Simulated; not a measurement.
# Bi4Nd2Au2, PBE +U: a self-consistent calculation at fixed positions

Program: an electronic-structure code (development build), plane waves with its own PAW datasets. The cell matches entry 1561800 of the Crystallography Open Database, at 0.994 times its volume per atom.

## Input

Lengths are in Å, energies in eV and positions fractional. Keys for the starting density, mixing and convergence are left out.

```yaml
crystal:
  lattice:
    - [4.59321185, 0.0, 0.0]
    - [0.0, 4.59321185, 0.0]
    - [0.0, 0.0, 9.84017289]
  atoms:
    - { symbol: Bi, position: [0.25, 0.25, 0.8174] }
    - { symbol: Bi, position: [0.75, 0.75, 0.1826] }
    - { symbol: Nd, position: [0.75, 0.75, 0.7617], spin: 3.0 }
    - { symbol: Nd, position: [0.25, 0.25, 0.2383], spin: -3.0 }
    - { symbol: Bi, position: [0.75, 0.25, 0.5] }
    - { symbol: Bi, position: [0.25, 0.75, 0.5] }
    - { symbol: Au, position: [0.75, 0.25, 0.0] }
    - { symbol: Au, position: [0.25, 0.75, 0.0] }
kpoints:
  mp_grid: { grid: [4, 4, 2], shift: [0.5, 0.5, 0.0] }
magnetization:
  spin_polarized: true
scf:
  occupations: { method: gaussian, width: 0.0179 }
hamiltonian:
  pseudopotentials: { kind: paw }
  xc: pbe
  hubbard:
    projectors: all-electron-ortho-atomic
    sites: [{ species: Nd, l: f, u_eff: 4.25 }]
basis:
  ecutwfc: 420
```

## Result

- Free energy: -90550.1178 eV per cell, -11318.7647 eV per atom (its zero depends on the PAW datasets)
- Energy extrapolated to zero smearing: -90550.1178 eV per cell
- Valence electrons: 126
- k-points at the start of the run: 16 (the crystal's symmetry wasn't imposed)
- Spin: collinear
- Total spin moment of the cell: about 0.0 μB

Electrons near each atom are the smooth valence density's integral over a sphere (radii in Å: Bi 1.40, Nd 1.40, Au 1.40). The spheres may overlap, only waves up to 11 Å⁻¹ are summed, and the values aren't ionic charges. The spin moments are the program's own, from other spheres that don't overlap.

| Atom | Electrons | Spin moment, μB |
|---|---|---|
| Bi 1 | 12.95 | -0.01 |
| Bi 2 | 12.95 | 0.01 |
| Nd 3 | 11.48 | 3.11 |
| Nd 4 | 11.48 | -3.10 |
| Bi 5 | 12.89 | 0.00 |
| Bi 6 | 12.89 | 0.00 |
| Au 7 | 17.89 | 0.00 |
| Au 8 | 17.89 | 0.00 |

Long-wave Fourier components of the smooth valence density, as its integral over the cell times exp(-iG·r), in electrons:

| h k l | d, Å | Re | Im |
|---|---|---|---|
| 0 0 1 | 9.840 | 21.6 | 0.00 |
| 0 0 2 | 4.920 | 19.2 | 0.00 |
| 0 1 1 | 4.162 | 1.11 | 0.00 |
| 0 1 -1 | 4.162 | -1.11 | 0.00 |
| 1 0 1 | 4.162 | 1.11 | 0.00 |
| 1 0 -1 | 4.162 | -1.11 | 0.00 |
| 0 1 2 | 3.357 | 11.0 | 0.00 |
| 0 1 -2 | 3.357 | -11.0 | 0.00 |
| 1 0 2 | 3.357 | 11.0 | 0.00 |
| 1 0 -2 | 3.357 | -11.0 | 0.00 |
| 0 0 3 | 3.280 | -11.7 | 0.00 |
| 1 1 0 | 3.248 | 10.9 | 0.00 |
| 1 -1 0 | 3.248 | -10.9 | 0.00 |
| 1 1 1 | 3.084 | 0.09 | 0.00 |

This state isn't known to be the ground state. An open f shell has many self-consistent states, and a run often ends in a higher one.
